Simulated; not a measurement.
# Ba2F2Zn2Sb2, r2SCAN: a self-consistent calculation at fixed positions

Program: an electronic-structure code (development build), plane waves with its own PAW datasets. The cell matches entry 7203813 of the Crystallography Open Database, at 0.996 times its volume per atom.

## Input

Lengths are in Å, energies in eV and positions fractional. Keys for the starting density, mixing and convergence are left out.

```yaml
crystal:
  lattice:
    - [4.432062, 0.0, 0.0]
    - [0.0, 4.432062, 0.0]
    - [0.0, 0.0, 9.765056]
  atoms:
    - { symbol: Ba, position: [0.75, 0.75, 0.35079] }
    - { symbol: Ba, position: [0.25, 0.25, 0.64921] }
    - { symbol: F, position: [0.25, 0.75, 0.5] }
    - { symbol: F, position: [0.75, 0.25, 0.5] }
    - { symbol: Zn, position: [0.25, 0.75, 0.0] }
    - { symbol: Zn, position: [0.75, 0.25, 0.0] }
    - { symbol: Sb, position: [0.25, 0.25, 0.16604] }
    - { symbol: Sb, position: [0.75, 0.75, 0.83396] }
kpoints:
  mp_grid: { grid: [4, 4, 2], shift: [0.5, 0.5, 0.0] }
magnetization:
  spin_polarized: false
scf:
  occupations: { method: cold, width: 0.2245 }
  lower_state_search: "off"
hamiltonian:
  pseudopotentials: { kind: paw }
  xc: r2scan
basis:
  ecutwfc: 500
```

## Result

- Free energy: -33208.4197 eV per cell, -4151.0525 eV per atom (its zero depends on the PAW datasets)
- Energy extrapolated to zero smearing: -33208.4197 eV per cell
- Valence electrons: 88
- k-points at the start of the run: 6
- Spin: not polarised

Electrons near each atom are the smooth valence density's integral over a sphere (radii in Å: Ba 1.40, F 0.96, Zn 1.40, Sb 1.40). The spheres may overlap, only waves up to 11 Å⁻¹ are summed, and the values aren't ionic charges.

| Atom | Electrons |
|---|---|
| Ba 1 | 7.35 |
| Ba 2 | 7.35 |
| F 3 | 6.73 |
| F 4 | 6.73 |
| Zn 5 | 11.18 |
| Zn 6 | 11.18 |
| Sb 7 | 13.26 |
| Sb 8 | 13.26 |

Long-wave Fourier components of the smooth valence density, as its integral over the cell times exp(-iG·r), in electrons:

| h k l | d, Å | Re | Im |
|---|---|---|---|
| 0 0 1 | 9.765 | 13.1 | 0.00 |
| 0 0 2 | 4.883 | 17.7 | 0.00 |
| 0 1 1 | 4.036 | -10.6 | 0.00 |
| 0 1 -1 | 4.036 | 10.6 | 0.00 |
| 1 0 1 | 4.036 | -10.6 | 0.00 |
| 1 0 -1 | 4.036 | 10.6 | 0.00 |
| 0 1 2 | 3.282 | -24.3 | 0.00 |
| 0 1 -2 | 3.282 | 24.3 | 0.00 |
| 1 0 2 | 3.282 | -24.3 | 0.00 |
| 1 0 -2 | 3.282 | 24.3 | 0.00 |
| 0 0 3 | 3.255 | -5.56 | 0.00 |
| 1 1 0 | 3.134 | 2.76 | 0.00 |
| 1 -1 0 | 3.134 | -2.76 | 0.00 |
| 1 1 1 | 2.984 | 0.86 | 0.00 |

This state isn't known to be the ground state.
